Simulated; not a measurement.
# Ta4Sb4Se4Ga, r2SCAN: a self-consistent calculation at fixed positions

Program: an electronic-structure code (development build), plane waves with its own PAW datasets. The cell is a known structure type with other elements put in, at an estimated volume. It was generated, and needn't be a real material.

## Input

Lengths are in Å, energies in eV and positions fractional. Keys for the starting density, mixing and convergence are left out.

```yaml
crystal:
  lattice:
    - [0.0, 5.284188, 5.284188]
    - [5.284188, 0.0, 5.284188]
    - [5.284188, 5.284188, 0.0]
  atoms:
    - { symbol: Ta, position: [0.5985, 0.5985, 0.5985] }
    - { symbol: Ta, position: [0.2045, 0.5985, 0.5985] }
    - { symbol: Ta, position: [0.5985, 0.5985, 0.2045] }
    - { symbol: Ta, position: [0.5985, 0.2045, 0.5985] }
    - { symbol: Sb, position: [0.86367, 0.86367, 0.86367] }
    - { symbol: Sb, position: [0.40899, 0.86367, 0.86367] }
    - { symbol: Sb, position: [0.86367, 0.86367, 0.40899] }
    - { symbol: Sb, position: [0.86367, 0.40899, 0.86367] }
    - { symbol: Se, position: [0.36673, 0.36673, 0.36673] }
    - { symbol: Se, position: [0.89981, 0.36673, 0.36673] }
    - { symbol: Se, position: [0.36673, 0.36673, 0.89981] }
    - { symbol: Se, position: [0.36673, 0.89981, 0.36673] }
    - { symbol: Ga, position: [0.0, 0.0, 0.0] }
kpoints:
  mp_grid: { grid: [3, 3, 3], shift: [0.0, 0.0, 0.0] }
magnetization:
  spin_polarized: false
scf:
  occupations: { method: fermi_dirac }
  lower_state_search: "off"
hamiltonian:
  pseudopotentials: { kind: paw }
  xc: r2scan
basis:
  ecutwfc: 500
```

## Result

- Free energy: -91480.4528 eV per cell, -7036.9579 eV per atom (its zero depends on the PAW datasets)
- Energy extrapolated to zero smearing: -91480.3483 eV per cell
- Valence electrons: 189
- k-points at the start of the run: 4
- Spin: not polarised

Electrons near each atom are the smooth valence density's integral over a sphere (radii in Å: Ta 1.40, Sb 1.40, Se 1.40, Ga 1.40). The spheres may overlap, only waves up to 11 Å⁻¹ are summed, and the values aren't ionic charges.

| Atom | Electrons |
|---|---|
| Ta 1 | 11.41 |
| Ta 2 | 11.41 |
| Ta 3 | 11.41 |
| Ta 4 | 11.41 |
| Sb 5 | 13.32 |
| Sb 6 | 13.32 |
| Sb 7 | 13.32 |
| Sb 8 | 13.32 |
| Se 9 | 15.30 |
| Se 10 | 15.30 |
| Se 11 | 15.30 |
| Se 12 | 15.30 |
| Ga 13 | 12.37 |

Long-wave Fourier components of the smooth valence density, as its integral over the cell times exp(-iG·r), in electrons:

| h k l | d, Å | Re | Im |
|---|---|---|---|
| 0 0 1 | 6.102 | -14.4 | 7.11 |
| 0 1 0 | 6.102 | -14.4 | 7.11 |
| 1 0 0 | 6.102 | -14.4 | 7.11 |
| 1 1 1 | 6.102 | -14.4 | -7.11 |
| 0 1 1 | 5.284 | 11.9 | 0.00 |
| 1 0 1 | 5.284 | 11.9 | 0.00 |
| 1 1 0 | 5.284 | 11.9 | 0.00 |
| 0 1 -1 | 3.736 | 14.9 | 0.00 |
| 1 0 -1 | 3.736 | 14.9 | 0.00 |
| 1 1 2 | 3.736 | 14.9 | 0.00 |
| 1 2 1 | 3.736 | 14.9 | 0.00 |
| 1 -1 0 | 3.736 | 14.9 | 0.00 |
| 2 1 1 | 3.736 | 14.9 | 0.00 |
| 0 1 2 | 3.187 | 17.5 | 5.93 |

This state isn't known to be the ground state.
